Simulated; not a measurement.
# O6LiNbBa2, r2SCAN: a self-consistent calculation at fixed positions

Program: an electronic-structure code (development build), plane waves with its own PAW datasets. The cell is a known structure type with other elements put in, then strained and with its atoms displaced. It was generated, and needn't be a real material.

## Input

Lengths are in Å, energies in eV and positions fractional. Keys for the starting density, mixing and convergence are left out.

```yaml
crystal:
  lattice:
    - [2.948227, 2.882158, 4.291153]
    - [3.008091, -2.921049, 4.276208]
    - [2.962018, 2.860851, -4.272057]
  atoms:
    - { symbol: O, position: [0.301736, 0.95113, 0.189497] }
    - { symbol: O, position: [0.240977, 0.512204, 0.810647] }
    - { symbol: O, position: [0.711035, 0.04079, 0.80483] }
    - { symbol: O, position: [0.759958, 0.486103, 0.202478] }
    - { symbol: Li, position: [0.000412, 0.499256, 0.49777] }
    - { symbol: O, position: [0.286242, 0.534913, 0.252716] }
    - { symbol: O, position: [0.729824, 0.453914, 0.725684] }
    - { symbol: Nb, position: [0.507172, 0.499665, 0.997676] }
    - { symbol: Ba, position: [0.749451, 0.998801, 0.240295] }
    - { symbol: Ba, position: [0.24989, 0.00986, 0.759258] }
kpoints:
  mp_grid: { grid: [4, 4, 4], shift: [0.5, 0.0, 0.5] }
magnetization:
  spin_polarized: false
scf:
  occupations: { method: fermi_dirac, width: 0.0758 }
  lower_state_search: "off"
hamiltonian:
  pseudopotentials: { kind: paw }
  xc: r2scan
basis:
  ecutwfc: 500
```

## Result

- Free energy: -20117.8918 eV per cell, -2011.7892 eV per atom (its zero depends on the PAW datasets)
- Energy extrapolated to zero smearing: -20117.7706 eV per cell
- Valence electrons: 72
- k-points at the start of the run: 32
- Spin: not polarised

Electrons near each atom are the smooth valence density's integral over a sphere (radii in Å: O 0.95, Li 1.40, Nb 1.40, Ba 1.40). The spheres may overlap, only waves up to 11 Å⁻¹ are summed, and the values aren't ionic charges.

| Atom | Electrons |
|---|---|
| O 1 | 5.68 |
| O 2 | 5.68 |
| O 3 | 5.66 |
| O 4 | 5.69 |
| Li 5 | 2.67 |
| O 6 | 5.68 |
| O 7 | 5.66 |
| Nb 8 | 12.77 |
| Ba 9 | 7.35 |
| Ba 10 | 7.34 |

Long-wave Fourier components of the smooth valence density, as its integral over the cell times exp(-iG·r), in electrons:

| h k l | d, Å | Re | Im |
|---|---|---|---|
| 0 0 1 | 4.899 | 14.7 | -0.04 |
| 1 1 0 | 4.895 | 11.6 | -0.50 |
| 1 0 0 | 4.815 | -11.6 | 0.67 |
| 0 1 -1 | 4.792 | -10.6 | 0.04 |
| 1 1 -1 | 4.282 | 9.97 | 0.72 |
| 0 1 0 | 4.204 | -10.6 | -0.49 |
| 1 0 1 | 4.119 | -10.7 | -0.12 |
| 1 0 -1 | 3.006 | -7.51 | -1.40 |
| 1 2 -1 | 2.993 | -7.61 | -0.11 |
| 1 1 1 | 2.985 | 6.15 | 0.40 |
| 2 1 0 | 2.973 | -7.40 | 0.72 |
| 0 1 -2 | 2.964 | -6.87 | 0.26 |
| 1 -1 1 | 2.901 | 6.16 | 0.69 |
| 1 1 -2 | 2.576 | 11.7 | 0.11 |

This state isn't known to be the ground state.
